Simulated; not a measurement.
# PbIr3N, a composed functional: a self-consistent calculation at fixed positions

Program: an electronic-structure code (development build), plane waves with its own PAW datasets. The cell is a known structure type with other elements put in, at an estimated volume. It was generated, and needn't be a real material.

## Input

Lengths are in Å, energies in eV and positions fractional. Keys for the starting density, mixing and convergence are left out.

```yaml
crystal:
  lattice:
    - [4.162222, 0.0, 0.0]
    - [0.0, 4.162222, 0.0]
    - [0.0, 0.0, 4.162222]
  atoms:
    - { symbol: Pb, position: [0.0, 0.0, 0.0] }
    - { symbol: Ir, position: [0.0, 0.5, 0.5], spin: 1.0 }
    - { symbol: Ir, position: [0.5, 0.0, 0.5], spin: 1.0 }
    - { symbol: Ir, position: [0.5, 0.5, 0.0], spin: 1.0 }
    - { symbol: "N", position: [0.5, 0.5, 0.5] }
kpoints:
  mp_grid: { grid: [4, 4, 4], shift: [0, 0, 0] }
magnetization:
  spin_polarized: true
scf:
  occupations: { method: fermi_dirac }
hamiltonian:
  pseudopotentials: { kind: paw }
  xc: { preset: r2scan0, exx: 0.062 }
basis:
  ecutwfc: 500
```

## Result

- Free energy: -48143.8628 eV per cell, -9628.7726 eV per atom (its zero depends on the PAW datasets)
- Energy extrapolated to zero smearing: -48143.7996 eV per cell
- Valence electrons: 70
- k-points at the start of the run: 10
- Spin: collinear
- Total spin moment of the cell: about 1.4 μB

Electrons near each atom are the smooth valence density's integral over a sphere (radii in Å: Pb 1.40, Ir 1.40, N 1.02). The spheres may overlap, only waves up to 11 Å⁻¹ are summed, and the values aren't ionic charges. The spin moments are the program's own, from other spheres that don't overlap.

| Atom | Electrons | Spin moment, μB |
|---|---|---|
| Pb 1 | 12.16 | 0.02 |
| Ir 2 | 16.17 | 0.32 |
| Ir 3 | 16.17 | 0.32 |
| Ir 4 | 16.17 | 0.32 |
| N 5 | 5.21 | 0.18 |

Long-wave Fourier components of the smooth valence density, as its integral over the cell times exp(-iG·r), in electrons:

| h k l | d, Å | Re | Im |
|---|---|---|---|
| 0 0 1 | 4.162 | -6.83 | 0.00 |
| 0 1 0 | 4.162 | -6.83 | 0.00 |
| 1 0 0 | 4.162 | -6.83 | 0.00 |
| 0 1 1 | 2.943 | 0.65 | 0.00 |
| 0 1 -1 | 2.943 | 0.65 | 0.00 |
| 1 0 1 | 2.943 | 0.65 | 0.00 |
| 1 0 -1 | 2.943 | 0.65 | 0.00 |
| 1 1 0 | 2.943 | 0.65 | 0.00 |
| 1 -1 0 | 2.943 | 0.65 | 0.00 |
| 1 1 1 | 2.403 | 26.1 | 0.00 |
| 1 1 -1 | 2.403 | 26.1 | 0.00 |
| 1 -1 1 | 2.403 | 26.1 | 0.00 |
| 1 -1 -1 | 2.403 | 26.1 | 0.00 |
| 0 0 2 | 2.081 | 25.2 | 0.00 |

This state isn't known to be the ground state.
